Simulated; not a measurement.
# PbCu6O8, LDA: a self-consistent calculation at fixed positions

Program: an electronic-structure code (development build), plane waves with its own PAW datasets. The cell is a slab in vacuum. It was generated, and needn't be a real material.

## Input

Lengths are in Å, energies in eV and positions fractional. Keys for the starting density, mixing and convergence are left out.

```yaml
crystal:
  lattice:
    - [5.925175, 0.0, 0.0]
    - [-2.777489, 10.050876, 0.0]
    - [0.0, 0.0, 16.71210311]
  atoms:
    - { symbol: Pb, position: [0.238354, 0.594249, 0.55679588] }
    - { symbol: Cu, position: [0.602992, 0.828227, 0.48388557] }
    - { symbol: Cu, position: [0.737586, 0.096594, 0.55782016] }
    - { symbol: Cu, position: [0.243602, 0.096885, 0.55587824] }
    - { symbol: Cu, position: [0.103174, 0.827269, 0.48189151] }
    - { symbol: Cu, position: [0.733279, 0.597622, 0.55803186] }
    - { symbol: Cu, position: [0.099493, 0.326737, 0.48166035] }
    - { symbol: O, position: [0.4181, 0.961886, 0.51690365] }
    - { symbol: O, position: [0.783773, 0.687962, 0.44674083] }
    - { symbol: O, position: [0.78493, 0.189696, 0.44545659] }
    - { symbol: O, position: [0.28216, 0.191402, 0.44196814] }
    - { symbol: O, position: [0.423823, 0.466117, 0.51627865] }
    - { symbol: O, position: [0.9139, 0.458767, 0.51985972] }
    - { symbol: O, position: [0.287777, 0.689621, 0.44476466] }
    - { symbol: O, position: [0.920552, 0.957976, 0.51833265] }
kpoints:
  mp_grid: { grid: [3, 2, 1], shift: [0.0, 0.5, 0.0] }
magnetization:
  spin_polarized: false
scf:
  occupations: { method: fermi_dirac }
hamiltonian:
  pseudopotentials: { kind: paw }
  xc: lda
basis:
  ecutwfc: 420
```

## Result

- Free energy: -55350.1480 eV per cell, -3690.0099 eV per atom (its zero depends on the PAW datasets)
- Energy extrapolated to zero smearing: -55349.8791 eV per cell
- Valence electrons: 176
- k-points at the start of the run: 3
- Spin: not polarised

Electrons near each atom are the smooth valence density's integral over a sphere (radii in Å: Pb 1.40, Cu 1.40, O 0.95). The spheres may overlap, only waves up to 11 Å⁻¹ are summed, and the values aren't ionic charges.

| Atom | Electrons |
|---|---|
| Pb 1 | 12.29 |
| Cu 2 | 18.39 |
| Cu 3 | 18.18 |
| Cu 4 | 18.20 |
| Cu 5 | 18.40 |
| Cu 6 | 18.31 |
| Cu 7 | 18.31 |
| O 8 | 5.48 |
| O 9 | 5.35 |
| O 10 | 5.25 |
| O 11 | 5.25 |
| O 12 | 5.49 |
| O 13 | 5.47 |
| O 14 | 5.46 |
| O 15 | 5.47 |

Long-wave Fourier components of the smooth valence density, as the integral over the cell of the density times exp(-iG·r), in electrons:

| h k l | d, Å | Re | Im |
|---|---|---|---|
| 0 0 1 | 16.712 | -168 | 12.6 |
| 0 1 0 | 10.051 | 12.8 | 13.1 |
| 0 1 1 | 8.613 | -10.1 | -12.5 |
| 0 1 -1 | 8.613 | -15.0 | -13.6 |
| 0 0 2 | 8.356 | 144 | -22.3 |
| 0 1 2 | 6.426 | 6.88 | 11.6 |
| 0 1 -2 | 6.426 | 16.6 | 14.0 |
| 1 0 0 | 5.711 | 12.1 | -3.95 |
| 1 -1 0 | 5.654 | 6.44 | 12.4 |
| 0 0 3 | 5.571 | -111 | 27.0 |
| 1 0 1 | 5.404 | -15.9 | 2.00 |
| 1 0 -1 | 5.404 | -8.09 | 6.26 |
| 1 -1 1 | 5.356 | -2.91 | -11.4 |
| 1 -1 -1 | 5.356 | -9.53 | -13.2 |

This state isn't known to be the ground state.
